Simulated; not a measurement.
# LiGa2Pt, PBE: a self-consistent calculation at fixed positions

Program: an electronic-structure code (development build), plane waves with its own PAW datasets. The cell is a known structure type with other elements put in, then strained and with its atoms displaced. It was generated, and needn't be a real material.

## Input

Lengths are in Å, energies in eV and positions fractional. Keys for the starting density, mixing and convergence are left out.

```yaml
crystal:
  lattice:
    - [0.154635, 3.116089, 3.158236]
    - [3.242771, 0.109865, 3.203006]
    - [3.132722, 3.05081, 0.219914]
  atoms:
    - { symbol: Li, position: [0.946843, 0.992935, 0.02807] }
    - { symbol: Ga, position: [0.273666, 0.28239, 0.277362] }
    - { symbol: Ga, position: [0.709703, 0.654507, 0.745573] }
    - { symbol: Pt, position: [0.521151, 0.518842, 0.457791] }
kpoints:
  mp_grid: { grid: [5, 5, 5], shift: [0.0, 0.5, 0.5] }
magnetization:
  spin_polarized: false
scf:
  occupations: { method: fermi_dirac }
  lower_state_search: "off"
hamiltonian:
  pseudopotentials: { kind: paw }
  xc: pbe
basis:
  ecutwfc: 420
```

## Result

- Free energy: -20294.7831 eV per cell, -5073.6958 eV per atom (its zero depends on the PAW datasets)
- Energy extrapolated to zero smearing: -20294.7621 eV per cell
- Valence electrons: 47
- k-points at the start of the run: 63
- Spin: not polarised

Electrons near each atom are the smooth valence density's integral over a sphere (radii in Å: Li 1.40, Ga 1.40, Pt 1.40). The spheres may overlap, only waves up to 11 Å⁻¹ are summed, and the values aren't ionic charges.

| Atom | Electrons |
|---|---|
| Li 1 | 3.21 |
| Ga 2 | 12.33 |
| Ga 3 | 12.50 |
| Pt 4 | 17.18 |

Long-wave Fourier components of the smooth valence density, as its integral over the cell times exp(-iG·r), in electrons:

| h k l | d, Å | Re | Im |
|---|---|---|---|
| 1 1 1 | 3.729 | 1.96 | 2.58 |
| 0 1 0 | 3.553 | -17.9 | 0.05 |
| 1 0 0 | 3.491 | -14.2 | 2.14 |
| 0 0 1 | 3.391 | -11.6 | -3.41 |
| 0 1 1 | 3.102 | -3.10 | -0.67 |
| 1 1 0 | 3.059 | -2.18 | -5.80 |
| 1 0 1 | 3.025 | -4.71 | 2.10 |
| 1 2 1 | 2.277 | 15.6 | 2.06 |
| 2 1 1 | 2.214 | 17.6 | 2.00 |
| 1 1 2 | 2.177 | 18.6 | 3.08 |
| 1 -1 0 | 2.154 | 22.8 | -1.78 |
| 0 1 -1 | 2.092 | 21.0 | 1.44 |
| 1 0 -1 | 2.091 | 21.7 | -0.13 |
| 1 2 2 | 1.925 | -16.3 | -4.62 |

This state isn't known to be the ground state.
